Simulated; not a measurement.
# Ir2GaB2Ce, PBE0: a self-consistent calculation at fixed positions

Program: an electronic-structure code (development build), plane waves with its own PAW datasets. The cell is a known structure type with other elements put in, then strained and with its atoms displaced. It was generated, and needn't be a real material.

## Input

Lengths are in Å, energies in eV and positions fractional. Keys for the starting density, mixing and convergence are left out.

```yaml
crystal:
  lattice:
    - [-0.081596, 4.115905, -0.013841]
    - [4.087382, -0.081596, 0.048308]
    - [1.937899, 2.035777, -5.359779]
  atoms:
    - { symbol: Ir, position: [0.745191, 0.253335, 0.498637] }
    - { symbol: Ir, position: [0.256354, 0.755042, 0.49887] }
    - { symbol: Ga, position: [0.986144, 0.003261, 0.995038] }
    - { symbol: B, position: [0.142767, 0.161456, 0.699252] }
    - { symbol: B, position: [0.86659, 0.851286, 0.291651] }
    - { symbol: Ce, position: [0.51358, 0.501196, 0.988979] }
kpoints:
  mp_grid: { grid: [3, 3, 2], shift: [0, 0, 0] }
magnetization:
  spin_polarized: false
scf:
  occupations: { method: fermi_dirac }
hamiltonian:
  pseudopotentials: { kind: paw }
  xc: pbe0
basis:
  ecutwfc: 420
```

## Result

The hybrid ran on the mesh above. Its free energy and density were then corrected to a 5×5×4 mesh, by adding the change that a PBE run showed between the two meshes.

- Free energy: -34537.9082 eV per cell, -5756.3180 eV per atom (its zero depends on the PAW datasets)
- Valence electrons: 65
- k-points at the start of the run: 10
- Spin: not polarised

Electrons near each atom are the smooth valence density's integral over a sphere (radii in Å: Ir 1.40, Ga 1.40, B 1.15, Ce 1.40). The spheres may overlap, only waves up to 11 Å⁻¹ are summed, and the values aren't ionic charges.

| Atom | Electrons |
|---|---|
| Ir 1 | 15.97 |
| Ir 2 | 15.97 |
| Ga 3 | 13.63 |
| B 4 | 3.41 |
| B 5 | 3.35 |
| Ce 6 | 9.19 |

Long-wave Fourier components of the smooth valence density, as its integral over the cell times exp(-iG·r), in electrons:

| h k l | d, Å | Re | Im |
|---|---|---|---|
| 0 0 1 | 5.376 | -9.98 | 0.69 |
| 1 0 1 | 3.850 | 6.82 | 1.34 |
| 0 1 0 | 3.848 | 6.19 | -0.26 |
| 1 0 0 | 3.834 | 5.54 | 1.38 |
| 0 1 1 | 3.788 | 6.25 | -0.31 |
| 1 -1 0 | 2.957 | -3.64 | 0.23 |
| 1 1 1 | 2.842 | -3.43 | 1.10 |
| 0 1 -1 | 2.726 | 2.68 | -0.01 |
| 1 0 2 | 2.710 | 2.06 | 1.03 |
| 1 0 -1 | 2.694 | 3.59 | 1.16 |
| 0 0 2 | 2.688 | 27.5 | 1.17 |
| 0 1 2 | 2.663 | 3.19 | -0.15 |
| 1 -1 1 | 2.615 | 27.9 | 1.60 |
| 1 -1 -1 | 2.568 | 27.8 | 0.40 |

This state isn't known to be the ground state.
